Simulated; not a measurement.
# K3Br3, PBE0: a self-consistent calculation at fixed positions

Program: an electronic-structure code (development build), plane waves with its own PAW datasets. The cell is strained, with displaced atoms. It was generated, and needn't be a real material.

## Input

Lengths are in Å, energies in eV and positions fractional. Keys for the starting density, mixing and convergence are left out.

```yaml
crystal:
  lattice:
    - [2.369559, 4.037436, -0.018701]
    - [-4.681236, -0.03343, 0.056093]
    - [-0.154139, 0.029653, 12.55064]
  atoms:
    - { symbol: K, position: [0.98839, 0.96074, 0.43727] }
    - { symbol: K, position: [0.948488, 0.983783, 0.768278] }
    - { symbol: K, position: [0.002517, 0.008472, 0.085396] }
    - { symbol: Br, position: [0.642304, 0.263267, 0.606923] }
    - { symbol: Br, position: [0.709721, 0.297973, 0.936411] }
    - { symbol: Br, position: [0.643213, 0.313581, 0.262734] }
kpoints:
  mp_grid: { grid: [3, 3, 1], shift: [0, 0, 0] }
magnetization:
  spin_polarized: false
scf:
  occupations: { method: gaussian, width: 0.0436 }
hamiltonian:
  pseudopotentials: { kind: paw }
  xc: pbe0
basis:
  ecutwfc: 420
```

## Result

The hybrid ran on the mesh above. Its free energy and density were then corrected to a 5×5×2 mesh, by adding the change that a PBE run showed between the two meshes.

- Free energy: -12982.1479 eV per cell, -2163.6913 eV per atom (its zero depends on the PAW datasets)
- Valence electrons: 48
- k-points at the start of the run: 5
- Spin: not polarised

Electrons near each atom are the smooth valence density's integral over a sphere (radii in Å: K 1.40, Br 1.40). The spheres may overlap, only waves up to 11 Å⁻¹ are summed, and the values aren't ionic charges.

| Atom | Electrons |
|---|---|
| K 1 | 7.80 |
| K 2 | 7.82 |
| K 3 | 7.82 |
| Br 4 | 6.11 |
| Br 5 | 6.13 |
| Br 6 | 6.10 |

Long-wave Fourier components of the smooth valence density, as its integral over the cell times exp(-iG·r), in electrons:

| h k l | d, Å | Re | Im |
|---|---|---|---|
| 0 0 1 | 12.548 | 0.83 | 0.90 |
| 0 0 2 | 6.274 | 1.13 | -0.16 |
| 0 0 3 | 4.183 | -0.01 | -5.20 |
| 1 -1 0 | 4.070 | 9.33 | -8.91 |
| 1 0 0 | 4.020 | 11.7 | 13.6 |
| 0 1 0 | 4.019 | 15.1 | -10.9 |
| 1 -1 -1 | 3.893 | 2.27 | 2.69 |
| 0 1 1 | 3.854 | -0.17 | -0.11 |
| 1 -1 1 | 3.851 | -3.02 | 1.04 |
| 1 0 1 | 3.834 | -0.55 | 1.51 |
| 1 0 -1 | 3.823 | 3.75 | -0.20 |
| 0 1 -1 | 3.802 | -0.38 | -3.24 |
| 1 -1 -2 | 3.444 | 0.18 | -0.85 |
| 0 1 2 | 3.421 | -0.20 | -0.18 |

This state isn't known to be the ground state.
